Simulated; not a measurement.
# YBiPt, PBE: a self-consistent calculation at fixed positions

Program: an electronic-structure code (development build), plane waves with its own PAW datasets. The cell is a known structure type with other elements put in, at an estimated volume. It was generated, and needn't be a real material.

## Input

Lengths are in Å, energies in eV and positions fractional. Keys for the starting density, mixing and convergence are left out.

```yaml
crystal:
  lattice:
    - [0.0, 3.318876, 3.318876]
    - [3.318876, 0.0, 3.318876]
    - [3.318876, 3.318876, 0.0]
  atoms:
    - { symbol: "Y", position: [0.5, 0.5, 0.5] }
    - { symbol: Bi, position: [0.0, 0.0, 0.0] }
    - { symbol: Pt, position: [0.25, 0.25, 0.25] }
kpoints:
  mp_grid: { grid: [5, 5, 5], shift: [0.0, 0.0, 0.0] }
magnetization:
  spin_polarized: false
scf:
  occupations: { method: fermi_dirac }
  lower_state_search: "off"
hamiltonian:
  pseudopotentials: { kind: paw }
  xc: pbe
basis:
  ecutwfc: 420
```

## Result

- Free energy: -28771.2833 eV per cell, -9590.4278 eV per atom (its zero depends on the PAW datasets)
- Energy extrapolated to zero smearing: -28771.2788 eV per cell
- Valence electrons: 44
- k-points at the start of the run: 10
- Spin: not polarised

Electrons near each atom are the smooth valence density's integral over a sphere (radii in Å: Y 1.40, Bi 1.40, Pt 1.40). The spheres may overlap, only waves up to 11 Å⁻¹ are summed, and the values aren't ionic charges.

| Atom | Electrons |
|---|---|
| Y 1 | 8.98 |
| Bi 2 | 12.99 |
| Pt 3 | 17.13 |

Long-wave Fourier components of the smooth valence density, as its integral over the cell times exp(-iG·r), in electrons:

| h k l | d, Å | Re | Im |
|---|---|---|---|
| 0 0 1 | 3.832 | 3.18 | -13.2 |
| 0 1 0 | 3.832 | 3.18 | -13.2 |
| 1 0 0 | 3.832 | 3.18 | -13.2 |
| 1 1 1 | 3.832 | 3.18 | 13.2 |
| 0 1 1 | 3.319 | 2.73 | 0.00 |
| 1 0 1 | 3.319 | 2.73 | 0.00 |
| 1 1 0 | 3.319 | 2.73 | 0.00 |
| 0 1 -1 | 2.347 | 17.6 | 0.00 |
| 1 0 -1 | 2.347 | 17.6 | 0.00 |
| 1 1 2 | 2.347 | 17.6 | 0.00 |
| 1 2 1 | 2.347 | 17.6 | 0.00 |
| 1 -1 0 | 2.347 | 17.6 | 0.00 |
| 2 1 1 | 2.347 | 17.6 | 0.00 |
| 0 1 2 | 2.001 | 1.52 | 6.26 |

This state isn't known to be the ground state.
